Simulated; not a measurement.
# F2H2Na2, PBE: a self-consistent calculation at fixed positions

Program: an electronic-structure code (development build), plane waves with its own PAW datasets. The cell is a known structure type with other elements put in, then strained and with its atoms displaced. It was generated, and needn't be a real material.

## Input

Lengths are in Å, energies in eV and positions fractional. Keys for the starting density, mixing and convergence are left out.

```yaml
crystal:
  lattice:
    - [3.489226, -0.014683, 0.060972]
    - [-0.015122, 3.628601, -0.024215]
    - [1.434693, -0.045784, 5.856894]
  atoms:
    - { symbol: F, position: [0.163797, 0.256029, 0.23025] }
    - { symbol: F, position: [0.835028, 0.737821, 0.756702] }
    - { symbol: H, position: [0.084374, 0.233714, 0.373788] }
    - { symbol: H, position: [0.939241, 0.75111, 0.601683] }
    - { symbol: Na, position: [0.33057, 0.256277, 0.811213] }
    - { symbol: Na, position: [0.696815, 0.740162, 0.174286] }
kpoints:
  mp_grid: { grid: [5, 5, 3], shift: [0.0, 0.5, 0.0] }
magnetization:
  spin_polarized: false
scf:
  occupations: { method: fermi_dirac }
  lower_state_search: "off"
hamiltonian:
  pseudopotentials: { kind: paw }
  xc: pbe
basis:
  ecutwfc: 420
```

## Result

- Free energy: -4619.9532 eV per cell, -769.9922 eV per atom (its zero depends on the PAW datasets)
- Energy extrapolated to zero smearing: -4619.9302 eV per cell
- Valence electrons: 34
- k-points at the start of the run: 38
- Spin: not polarised

Electrons near each atom are the smooth valence density's integral over a sphere (radii in Å: F 0.96, H 0.66, Na 1.40). The spheres may overlap, only waves up to 11 Å⁻¹ are summed, and the values aren't ionic charges.

| Atom | Electrons |
|---|---|
| F 1 | 6.92 |
| F 2 | 6.86 |
| H 3 | 1.50 |
| H 4 | 1.21 |
| Na 5 | 8.32 |
| Na 6 | 8.33 |

Long-wave Fourier components of the smooth valence density, as its integral over the cell times exp(-iG·r), in electrons:

| h k l | d, Å | Re | Im |
|---|---|---|---|
| 0 0 1 | 5.830 | 6.44 | 0.26 |
| 0 1 0 | 3.628 | -1.29 | 0.02 |
| 1 0 0 | 3.374 | 1.23 | 0.43 |
| 1 0 1 | 3.309 | -1.19 | -0.78 |
| 0 1 -1 | 3.099 | -0.99 | 0.16 |
| 0 1 1 | 3.062 | 0.22 | -0.10 |
| 0 0 2 | 2.915 | -18.9 | -1.61 |
| 1 0 -1 | 2.643 | -3.70 | 1.38 |
| 1 0 2 | 2.551 | 5.92 | -0.44 |
| 1 -1 0 | 2.477 | 19.7 | -1.28 |
| 1 1 0 | 2.465 | -19.6 | 0.62 |
| 1 -1 1 | 2.460 | 14.9 | -0.31 |
| 1 1 1 | 2.430 | -14.8 | -0.06 |
| 0 1 -2 | 2.288 | -7.05 | 0.65 |

This state isn't known to be the ground state.
